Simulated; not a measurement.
# Ba4Co4S8, PBE: a self-consistent calculation at fixed positions

Program: an electronic-structure code (development build), plane waves with its own PAW datasets. The cell is a slab in vacuum. It was generated, and needn't be a real material.

## Input

Lengths are in Å, energies in eV and positions fractional. Keys for the starting density, mixing and convergence are left out.

```yaml
crystal:
  lattice:
    - [4.549984, 0.0, 0.0]
    - [0.061198, -4.676765, 0.0]
    - [0.0, 0.0, 32.02099343]
  atoms:
    - { symbol: Ba, position: [0.754224, 0.245537, 0.27717865] }
    - { symbol: Ba, position: [0.76203, 0.189517, 0.55386671] }
    - { symbol: Ba, position: [0.27953, 0.697374, 0.44641124] }
    - { symbol: Ba, position: [0.277656, 0.653304, 0.72411475] }
    - { symbol: Co, position: [0.762089, 0.213454, 0.38913444], spin: 3.0 }
    - { symbol: Co, position: [0.77772, 0.168324, 0.66501342], spin: 3.0 }
    - { symbol: Co, position: [0.260601, 0.727847, 0.33473707], spin: -3.0 }
    - { symbol: Co, position: [0.274667, 0.663636, 0.61134073], spin: -3.0 }
    - { symbol: S, position: [0.767875, 0.216975, 0.45937925] }
    - { symbol: S, position: [0.785033, 0.148994, 0.73454915] }
    - { symbol: S, position: [0.257786, 0.750429, 0.26545085] }
    - { symbol: S, position: [0.267496, 0.686656, 0.54210221] }
    - { symbol: S, position: [0.245589, 0.231205, 0.36282876] }
    - { symbol: S, position: [0.266666, 0.167565, 0.6373171] }
    - { symbol: S, position: [0.742118, 0.720519, 0.36011169] }
    - { symbol: S, position: [0.772858, 0.670888, 0.63625027] }
kpoints:
  mp_grid: { grid: [4, 4, 1], shift: [0.0, 0.0, 0.0] }
magnetization:
  spin_polarized: true
scf:
  occupations: { method: gaussian, width: 0.1703 }
hamiltonian:
  pseudopotentials: { kind: paw }
  xc: pbe
efield:
  axis: 3
  dipole_correction: true
  amplitude: 0.127
basis:
  ecutwfc: 420
```

## Result

- Free energy: -51536.3594 eV per cell, -3221.0225 eV per atom (its zero depends on the PAW datasets)
- Energy extrapolated to zero smearing: -51536.2854 eV per cell
- Valence electrons: 156
- k-points at the start of the run: 10
- Spin: collinear
- Total spin moment of the cell: about 0.3 μB

Electrons near each atom are the smooth valence density's integral over a sphere (radii in Å: Ba 1.40, Co 1.39, S 1.32). The spheres may overlap, only waves up to 11 Å⁻¹ are summed, and the values aren't ionic charges. The spin moments are the program's own, from other spheres that don't overlap.

| Atom | Electrons | Spin moment, μB |
|---|---|---|
| Ba 1 | 7.33 | 0.01 |
| Ba 2 | 7.35 | 0.01 |
| Ba 3 | 7.35 | -0.01 |
| Ba 4 | 7.32 | -0.01 |
| Co 5 | 16.53 | 1.63 |
| Co 6 | 16.53 | 1.70 |
| Co 7 | 16.58 | -1.56 |
| Co 8 | 16.60 | -1.49 |
| S 9 | 5.37 | 0.06 |
| S 10 | 5.33 | 0.07 |
| S 11 | 5.33 | -0.07 |
| S 12 | 5.38 | -0.07 |
| S 13 | 5.33 | 0.01 |
| S 14 | 5.33 | 0.02 |
| S 15 | 5.33 | 0.00 |
| S 16 | 5.33 | 0.01 |

Long-wave Fourier components of the smooth valence density, as its integral over the cell times exp(-iG·r), in electrons:

| h k l | d, Å | Re | Im |
|---|---|---|---|
| 0 0 1 | 32.021 | -93.3 | -0.01 |
| 0 0 2 | 16.011 | -18.5 | -0.07 |
| 0 0 3 | 10.674 | 63.1 | 0.39 |
| 0 0 4 | 8.005 | -35.7 | -0.64 |
| 0 0 5 | 6.404 | 5.71 | 0.20 |
| 0 0 6 | 5.337 | 2.64 | 0.76 |
| 0 1 0 | 4.677 | -0.39 | -0.33 |
| 0 1 1 | 4.628 | 6.84 | 1.90 |
| 0 1 -1 | 4.628 | -3.73 | -0.26 |
| 0 0 7 | 4.574 | -10.8 | -1.11 |
| 1 0 0 | 4.550 | -0.27 | 0.00 |
| 1 0 1 | 4.504 | -4.47 | 1.20 |
| 1 0 -1 | 4.504 | 5.87 | -1.49 |
| 0 1 2 | 4.489 | -1.29 | 0.29 |

This state isn't known to be the ground state.
